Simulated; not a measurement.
# Ag2Cs2Cl6, PBE: a self-consistent calculation at fixed positions

Program: an electronic-structure code (development build), plane waves with its own PAW datasets. The cell is a known structure type with other elements put in, then strained and with its atoms displaced. It was generated, and needn't be a real material.

## Input

Lengths are in Å, energies in eV and positions fractional. Keys for the starting density, mixing and convergence are left out.

```yaml
crystal:
  lattice:
    - [0.013005, 5.435194, 5.264975]
    - [5.357178, -0.059516, 5.337497]
    - [5.296173, 5.44671, 0.001489]
  atoms:
    - { symbol: Ag, position: [0.006679, 0.99691, 0.995187] }
    - { symbol: Ag, position: [0.506029, 0.503926, 0.490999] }
    - { symbol: Cs, position: [0.768911, 0.748408, 0.747963] }
    - { symbol: Cs, position: [0.247615, 0.255142, 0.23378] }
    - { symbol: Cl, position: [0.736549, 0.758871, 0.248481] }
    - { symbol: Cl, position: [0.239984, 0.25911, 0.761468] }
    - { symbol: Cl, position: [0.226008, 0.76732, 0.757564] }
    - { symbol: Cl, position: [0.743417, 0.253736, 0.265262] }
    - { symbol: Cl, position: [0.740996, 0.239986, 0.781453] }
    - { symbol: Cl, position: [0.265714, 0.760984, 0.243295] }
kpoints:
  mp_grid: { grid: [3, 3, 3], shift: [0.0, 0.5, 0.0] }
magnetization:
  spin_polarized: false
scf:
  occupations: { method: fermi_dirac }
  lower_state_search: "off"
hamiltonian:
  pseudopotentials: { kind: paw }
  xc: pbe
basis:
  ecutwfc: 420
```

## Result

- Free energy: -33010.2549 eV per cell, -3301.0255 eV per atom (its zero depends on the PAW datasets)
- Energy extrapolated to zero smearing: -33010.1888 eV per cell
- Valence electrons: 98
- k-points at the start of the run: 14
- Spin: not polarised

Electrons near each atom are the smooth valence density's integral over a sphere (radii in Å: Ag 1.40, Cs 1.40, Cl 1.28). The spheres may overlap, only waves up to 11 Å⁻¹ are summed, and the values aren't ionic charges.

| Atom | Electrons |
|---|---|
| Ag 1 | 17.80 |
| Ag 2 | 17.78 |
| Cs 3 | 6.68 |
| Cs 4 | 6.68 |
| Cl 5 | 6.14 |
| Cl 6 | 6.14 |
| Cl 7 | 6.16 |
| Cl 8 | 6.15 |
| Cl 9 | 6.13 |
| Cl 10 | 6.13 |

Long-wave Fourier components of the smooth valence density, as its integral over the cell times exp(-iG·r), in electrons:

| h k l | d, Å | Re | Im |
|---|---|---|---|
| 0 1 0 | 6.266 | 1.03 | 0.70 |
| 1 1 1 | 6.176 | -2.56 | 0.29 |
| 0 0 1 | 6.171 | 2.25 | -0.51 |
| 1 0 0 | 6.153 | 0.47 | -0.04 |
| 1 0 1 | 5.470 | 32.0 | 1.96 |
| 0 1 1 | 5.320 | 31.8 | 0.44 |
| 1 1 0 | 5.300 | 31.7 | -0.76 |
| 0 1 -1 | 3.832 | 28.5 | -2.35 |
| 1 -1 0 | 3.830 | 28.4 | -1.58 |
| 1 1 2 | 3.797 | 28.4 | 4.02 |
| 2 1 1 | 3.782 | 28.2 | -0.55 |
| 1 2 1 | 3.781 | 28.2 | 0.50 |
| 1 0 -1 | 3.729 | 27.9 | -5.30 |
| 1 -1 1 | 3.305 | 1.43 | -0.78 |

This state isn't known to be the ground state.
